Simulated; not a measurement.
# Al2W2O8, r2SCAN: a self-consistent calculation at fixed positions

Program: an electronic-structure code (development build), plane waves with its own PAW datasets. The cell is strained, with displaced atoms. It was generated, and needn't be a real material.

## Input

Lengths are in Å, energies in eV and positions fractional. Keys for the starting density, mixing and convergence are left out.

```yaml
crystal:
  lattice:
    - [4.465087, 2.932419, -0.152338]
    - [4.350352, -2.75003, -0.006594]
    - [0.255893, 0.119564, -4.631621]
  atoms:
    - { symbol: Al, position: [0.261442, 0.293179, 0.529624] }
    - { symbol: Al, position: [0.748564, 0.759472, 0.477662] }
    - { symbol: W, position: [0.751734, 0.222757, 0.008631] }
    - { symbol: W, position: [0.221315, 0.761599, 0.002136] }
    - { symbol: O, position: [0.409587, 0.910928, 0.673741] }
    - { symbol: O, position: [0.061629, 0.633338, 0.336331] }
    - { symbol: O, position: [0.558546, 0.133213, 0.281495] }
    - { symbol: O, position: [0.926002, 0.374842, 0.729169] }
    - { symbol: O, position: [0.098349, 0.138078, 0.20546] }
    - { symbol: O, position: [0.89582, 0.902138, 0.780768] }
    - { symbol: O, position: [0.406244, 0.405624, 0.79818] }
    - { symbol: O, position: [0.632261, 0.591725, 0.175065] }
kpoints:
  mp_grid: { grid: [4, 4, 4], shift: [0.5, 0.5, 0.0] }
magnetization:
  spin_polarized: false
scf:
  occupations: { method: fermi_dirac }
  lower_state_search: "off"
hamiltonian:
  pseudopotentials: { kind: paw }
  xc: r2scan
basis:
  ecutwfc: 500
```

## Result

- Free energy: -26431.9329 eV per cell, -2202.6611 eV per atom (its zero depends on the PAW datasets)
- Energy extrapolated to zero smearing: -26431.9297 eV per cell
- Valence electrons: 82
- k-points at the start of the run: 32
- Spin: not polarised

Electrons near each atom are the smooth valence density's integral over a sphere (radii in Å: Al 1.40, W 1.40, O 0.95). The spheres may overlap, only waves up to 11 Å⁻¹ are summed, and the values aren't ionic charges.

| Atom | Electrons |
|---|---|
| Al 1 | 4.32 |
| Al 2 | 4.27 |
| W 3 | 14.20 |
| W 4 | 13.05 |
| O 5 | 5.87 |
| O 6 | 6.02 |
| O 7 | 6.07 |
| O 8 | 5.93 |
| O 9 | 5.77 |
| O 10 | 5.95 |
| O 11 | 5.97 |
| O 12 | 5.85 |

Long-wave Fourier components of the smooth valence density, as the integral over the cell of the density times exp(-iG·r), in electrons:

| h k l | d, Å | Re | Im |
|---|---|---|---|
| 1 0 0 | 4.851 | 2.74 | 0.74 |
| 0 1 0 | 4.687 | 1.88 | -1.86 |
| 0 0 1 | 4.622 | 17.1 | 0.11 |
| 1 1 0 | 4.394 | 14.3 | 2.42 |
| 1 0 1 | 3.492 | 1.81 | 2.59 |
| 1 1 1 | 3.305 | 19.5 | 1.16 |
| 0 1 -1 | 3.296 | 1.02 | -2.22 |
| 0 1 1 | 3.286 | -0.43 | -1.56 |
| 1 0 -1 | 3.217 | -0.38 | 2.02 |
| 1 1 -1 | 3.076 | 19.7 | -1.10 |
| 1 -1 0 | 2.837 | -11.7 | -2.83 |
| 2 1 0 | 2.644 | 1.12 | -0.19 |
| 1 2 0 | 2.564 | -1.15 | 0.67 |
| 1 -1 1 | 2.473 | -6.25 | 0.81 |

This state isn't known to be the ground state.
